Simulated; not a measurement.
# Rh6Pt2, LDA with spin-orbit coupling: a self-consistent calculation at fixed positions

Program: an electronic-structure code (development build), plane waves with its own PAW datasets. The cell is a crystal's, with a point defect. It was generated, and needn't be a real material.

## Input

Lengths are in Å, energies in eV and positions fractional. Keys for the starting density, mixing and convergence are left out.

```yaml
crystal:
  lattice:
    - [7.523955, -0.148792, 0.296634]
    - [-0.074396, 3.823962, -0.010127]
    - [0.148317, -0.010127, 3.753978]
  atoms:
    - { symbol: Rh, position: [0.018522, 0.492866, 0.488679], spin: 1, spin_axis: [0.03948, -0.0027, 0.99922] }
    - { symbol: Pt, position: [0.532443, 0.492343, 0.523559] }
    - { symbol: Rh, position: [0.247074, 0.016853, 0.542204], spin: 1, spin_axis: [0.03948, -0.0027, 0.99922] }
    - { symbol: Rh, position: [0.752439, 0.007223, 0.410626], spin: 1, spin_axis: [0.03948, -0.0027, 0.99922] }
    - { symbol: Rh, position: [0.257808, 0.549875, 0.997106], spin: 1, spin_axis: [0.03948, -0.0027, 0.99922] }
    - { symbol: Rh, position: [0.732381, 0.511455, 9.8e-05], spin: 1, spin_axis: [0.03948, -0.0027, 0.99922] }
    - { symbol: Pt, position: [0.002637, 0.010626, 0.998749] }
    - { symbol: Rh, position: [0.503294, 0.942003, 0.989402], spin: 1, spin_axis: [0.03948, -0.0027, 0.99922] }
kpoints:
  mp_grid: { grid: [3, 5, 5], shift: [0.5, 0.5, 0.5] }
magnetization:
  noncollinear: true
  spin_orbit: true
scf:
  occupations: { method: fermi_dirac }
hamiltonian:
  pseudopotentials: { kind: paw_fr }
  xc: lda
basis:
  ecutwfc: 420
```

## Result

- Free energy: -62236.0915 eV per cell, -7779.5114 eV per atom (its zero depends on the PAW datasets)
- Energy extrapolated to zero smearing: -62235.9043 eV per cell
- Valence electrons: 138
- k-points at the start of the run: 75
- Spin: spinor wavefunctions, with every site's spin moment under 0.01 μB

Electrons near each atom are the smooth valence density's integral over a sphere (radii in Å: Rh 1.40, Pt 1.40). The spheres may overlap, only waves up to 11 Å⁻¹ are summed, and the values aren't ionic charges.

| Atom | Electrons |
|---|---|
| Rh 1 | 16.54 |
| Pt 2 | 17.52 |
| Rh 3 | 16.62 |
| Rh 4 | 16.82 |
| Rh 5 | 16.67 |
| Rh 6 | 16.85 |
| Pt 7 | 17.40 |
| Rh 8 | 16.78 |

Long-wave Fourier components of the smooth valence density, as its integral over the cell times exp(-iG·r), in electrons:

| h k l | d, Å | Re | Im |
|---|---|---|---|
| 1 0 0 | 7.502 | -1.71 | 1.47 |
| 0 1 0 | 3.822 | -0.25 | 5.33 |
| 2 0 0 | 3.751 | -0.31 | -10.5 |
| 0 0 1 | 3.745 | 2.49 | -1.21 |
| 1 0 1 | 3.462 | 7.25 | -2.98 |
| 1 -1 0 | 3.460 | 1.37 | 3.82 |
| 1 1 0 | 3.353 | 5.29 | -6.64 |
| 1 0 -1 | 3.250 | -10.8 | 3.54 |
| 2 0 1 | 2.761 | 0.28 | 8.24 |
| 2 -1 0 | 2.731 | 0.02 | 6.88 |
| 0 1 -1 | 2.679 | 1.77 | 11.5 |
| 0 1 1 | 2.671 | 1.35 | 5.84 |
| 2 1 0 | 2.626 | -0.62 | 6.13 |
| 1 -1 1 | 2.592 | 6.74 | 7.49 |

This state isn't known to be the ground state.
